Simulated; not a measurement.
# Pb2Cl2B2H2, a composed functional: a self-consistent calculation at fixed positions

Program: an electronic-structure code (development build), plane waves with its own PAW datasets. The cell is a known structure type with other elements put in, then strained and with its atoms displaced. It was generated, and needn't be a real material.

## Input

Lengths are in Å, energies in eV and positions fractional. Keys for the starting density, mixing and convergence are left out.

```yaml
crystal:
  lattice:
    - [0.003262, 4.049375, -0.027337]
    - [5.407432, -2.020264, 0.031462]
    - [-2.132098, 2.066844, -6.6548]
  atoms:
    - { symbol: Pb, position: [0.183814, 0.104163, 0.753652] }
    - { symbol: Pb, position: [0.832126, 0.896069, 0.237856] }
    - { symbol: Cl, position: [0.438732, 0.676021, 0.801882] }
    - { symbol: Cl, position: [0.566255, 0.328827, 0.187413] }
    - { symbol: B, position: [0.202907, 0.805079, 0.407314] }
    - { symbol: B, position: [0.788227, 0.193466, 0.592601] }
    - { symbol: H, position: [0.119263, 0.639975, 0.414984] }
    - { symbol: H, position: [0.893734, 0.386865, 0.595411] }
kpoints:
  mp_grid: { grid: [5, 4, 3], shift: [0.5, 0.0, 0.5] }
magnetization:
  spin_polarized: false
scf:
  occupations: { method: fermi_dirac }
  lower_state_search: "off"
hamiltonian:
  pseudopotentials: { kind: paw }
  xc: { exchange: pbe, correlation: pbe }
basis:
  ecutwfc: 420
```

## Result

- Free energy: -26310.1767 eV per cell, -3288.7721 eV per atom (its zero depends on the PAW datasets)
- Energy extrapolated to zero smearing: -26310.1344 eV per cell
- Valence electrons: 50
- k-points at the start of the run: 31
- Spin: not polarised

Electrons near each atom are the smooth valence density's integral over a sphere (radii in Å: Pb 1.40, Cl 1.28, B 1.15, H 0.66). The spheres may overlap, only waves up to 11 Å⁻¹ are summed, and the values aren't ionic charges.

| Atom | Electrons |
|---|---|
| Pb 1 | 11.98 |
| Pb 2 | 11.96 |
| Cl 3 | 6.14 |
| Cl 4 | 6.14 |
| B 5 | 2.99 |
| B 6 | 2.86 |
| H 7 | 1.05 |
| H 8 | 0.90 |

Long-wave Fourier components of the smooth valence density, as its integral over the cell times exp(-iG·r), in electrons:

| h k l | d, Å | Re | Im |
|---|---|---|---|
| 0 0 1 | 6.634 | -0.26 | 0.22 |
| 0 1 0 | 5.144 | 12.4 | 0.18 |
| 0 1 -1 | 4.856 | -7.95 | -0.07 |
| 1 -1 1 | 3.743 | 2.88 | -0.40 |
| 1 0 0 | 3.732 | 1.76 | -0.31 |
| 0 1 1 | 3.566 | 4.89 | -0.04 |
| 1 0 1 | 3.538 | 12.0 | -0.32 |
| 1 -1 0 | 3.505 | 11.7 | -0.89 |
| 0 0 2 | 3.317 | -20.4 | -1.28 |
| 0 1 -2 | 3.289 | -2.94 | 0.16 |
| 1 -1 2 | 3.061 | -17.9 | -0.40 |
| 1 0 -1 | 3.026 | -17.3 | 1.32 |
| 1 0 2 | 2.738 | 4.48 | 0.24 |
| 1 -1 -1 | 2.703 | 3.99 | 0.34 |

This state isn't known to be the ground state.
